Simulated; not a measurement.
# SO4Cr, PBEsol: a self-consistent calculation at fixed positions

Program: an electronic-structure code (development build), plane waves with its own PAW datasets. The cell is a known structure type with other elements put in, at an estimated volume. It was generated, and needn't be a real material.

## Input

Lengths are in Å, energies in eV and positions fractional. Keys for the starting density, mixing and convergence are left out.

```yaml
crystal:
  lattice:
    - [0.0, 3.54468185, 3.54468185]
    - [3.54468185, 0.0, 3.54468185]
    - [3.54468185, 3.54468185, 0.0]
  atoms:
    - { symbol: S, position: [0.0, 0.0, 0.0] }
    - { symbol: O, position: [0.88, 0.88, 0.88] }
    - { symbol: O, position: [0.88, 0.88, 0.36] }
    - { symbol: O, position: [0.36, 0.88, 0.88] }
    - { symbol: O, position: [0.88, 0.36, 0.88] }
    - { symbol: Cr, position: [0.75, 0.75, 0.75] }
kpoints:
  mp_grid: { grid: [5, 5, 5], shift: [0.0, 0.0, 0.0] }
magnetization:
  spin_polarized: false
scf:
  occupations: { method: fermi_dirac }
  lower_state_search: "off"
hamiltonian:
  pseudopotentials: { kind: paw }
  xc: pbesol
basis:
  ecutwfc: 420
```

## Result

- Free energy: -6468.1605 eV per cell, -1078.0267 eV per atom (its zero depends on the PAW datasets)
- Energy extrapolated to zero smearing: -6468.0721 eV per cell
- Valence electrons: 44
- k-points at the start of the run: 10
- Spin: not polarised

Electrons near each atom are the smooth valence density's integral over a sphere (radii in Å: S 1.32, O 0.95, Cr 1.40). The spheres may overlap, only waves up to 11 Å⁻¹ are summed, and the values aren't ionic charges.

| Atom | Electrons |
|---|---|
| S 1 | 10.35 |
| O 2 | 6.19 |
| O 3 | 6.19 |
| O 4 | 6.19 |
| O 5 | 6.19 |
| Cr 6 | 17.93 |

Long-wave Fourier components of the smooth valence density, as its integral over the cell times exp(-iG·r), in electrons:

| h k l | d, Å | Re | Im |
|---|---|---|---|
| 0 0 1 | 4.093 | 11.4 | 17.6 |
| 0 1 0 | 4.093 | 11.4 | 17.6 |
| 1 0 0 | 4.093 | 11.4 | 17.6 |
| 1 1 1 | 4.093 | 11.4 | -17.6 |
| 0 1 1 | 3.545 | -6.16 | 0.00 |
| 1 0 1 | 3.545 | -6.16 | 0.00 |
| 1 1 0 | 3.545 | -6.16 | 0.00 |
| 0 1 -1 | 2.506 | 9.92 | 0.00 |
| 1 0 -1 | 2.506 | 9.92 | 0.00 |
| 1 1 2 | 2.506 | 9.92 | 0.00 |
| 1 2 1 | 2.506 | 9.92 | 0.00 |
| 1 -1 0 | 2.506 | 9.92 | 0.00 |
| 2 1 1 | 2.506 | 9.92 | 0.00 |
| 0 1 2 | 2.138 | -3.50 | -2.42 |

This state isn't known to be the ground state.
